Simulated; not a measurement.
# O8Se2Cu2, PBE: a self-consistent calculation at fixed positions

Program: an electronic-structure code (development build), plane waves with its own PAW datasets. The cell is a known structure type with other elements put in, then strained and with its atoms displaced. It was generated, and needn't be a real material.

## Input

Lengths are in Å, energies in eV and positions fractional. Keys for the starting density, mixing and convergence are left out.

```yaml
crystal:
  lattice:
    - [2.711226, 4.175444, -0.063144]
    - [2.7772, -4.219502, -0.072432]
    - [0.159276, -0.007286, -6.549985]
  atoms:
    - { symbol: O, position: [0.71434, 0.784035, 0.733] }
    - { symbol: O, position: [0.276117, 0.228299, 0.264107] }
    - { symbol: O, position: [0.750101, 0.720336, 0.26112] }
    - { symbol: O, position: [0.235891, 0.303648, 0.730942] }
    - { symbol: O, position: [0.240385, 0.724164, 0.967407] }
    - { symbol: O, position: [0.76749, 0.240028, 0.47032] }
    - { symbol: O, position: [0.779586, 0.250792, 0.021303] }
    - { symbol: O, position: [0.223939, 0.768205, 0.525303] }
    - { symbol: Se, position: [0.368139, 0.649407, 0.754777] }
    - { symbol: Se, position: [0.651559, 0.372811, 0.246273] }
    - { symbol: Cu, position: [0.002945, 0.001107, 0.984979] }
    - { symbol: Cu, position: [0.004752, 0.023406, 0.514444] }
kpoints:
  mp_grid: { grid: [4, 4, 3], shift: [0.0, 0.0, 0.0] }
magnetization:
  spin_polarized: false
scf:
  occupations: { method: fermi_dirac }
  lower_state_search: "off"
hamiltonian:
  pseudopotentials: { kind: paw }
  xc: pbe
basis:
  ecutwfc: 420
```

## Result

- Free energy: -28712.6033 eV per cell, -2392.7169 eV per atom (its zero depends on the PAW datasets)
- Energy extrapolated to zero smearing: -28712.4783 eV per cell
- Valence electrons: 118
- k-points at the start of the run: 26
- Spin: not polarised

Electrons near each atom are the smooth valence density's integral over a sphere (radii in Å: O 0.95, Se 1.40, Cu 1.40). The spheres may overlap, only waves up to 11 Å⁻¹ are summed, and the values aren't ionic charges.

| Atom | Electrons |
|---|---|
| O 1 | 5.90 |
| O 2 | 5.69 |
| O 3 | 5.76 |
| O 4 | 5.85 |
| O 5 | 5.76 |
| O 6 | 5.61 |
| O 7 | 5.59 |
| O 8 | 5.54 |
| Se 9 | 18.08 |
| Se 10 | 17.04 |
| Cu 11 | 18.28 |
| Cu 12 | 18.83 |

Long-wave Fourier components of the smooth valence density, as its integral over the cell times exp(-iG·r), in electrons:

| h k l | d, Å | Re | Im |
|---|---|---|---|
| 0 0 1 | 6.544 | -1.43 | 3.43 |
| 0 1 0 | 4.624 | 15.5 | -1.36 |
| 1 0 0 | 4.558 | 18.1 | 0.08 |
| 1 -1 0 | 4.197 | 26.5 | 4.43 |
| 0 1 1 | 3.854 | -23.3 | 5.97 |
| 1 0 1 | 3.812 | 21.7 | 2.18 |
| 0 1 -1 | 3.704 | 19.4 | -1.37 |
| 1 0 -1 | 3.672 | -22.0 | -1.62 |
| 1 -1 -1 | 3.535 | 26.7 | -2.12 |
| 1 -1 1 | 3.530 | -30.4 | 1.56 |
| 0 0 2 | 3.272 | 6.57 | 0.49 |
| 1 1 0 | 2.741 | 46.8 | -4.94 |
| 0 1 2 | 2.726 | 39.5 | -3.39 |
| 1 0 2 | 2.710 | 43.5 | -1.53 |

This state isn't known to be the ground state.
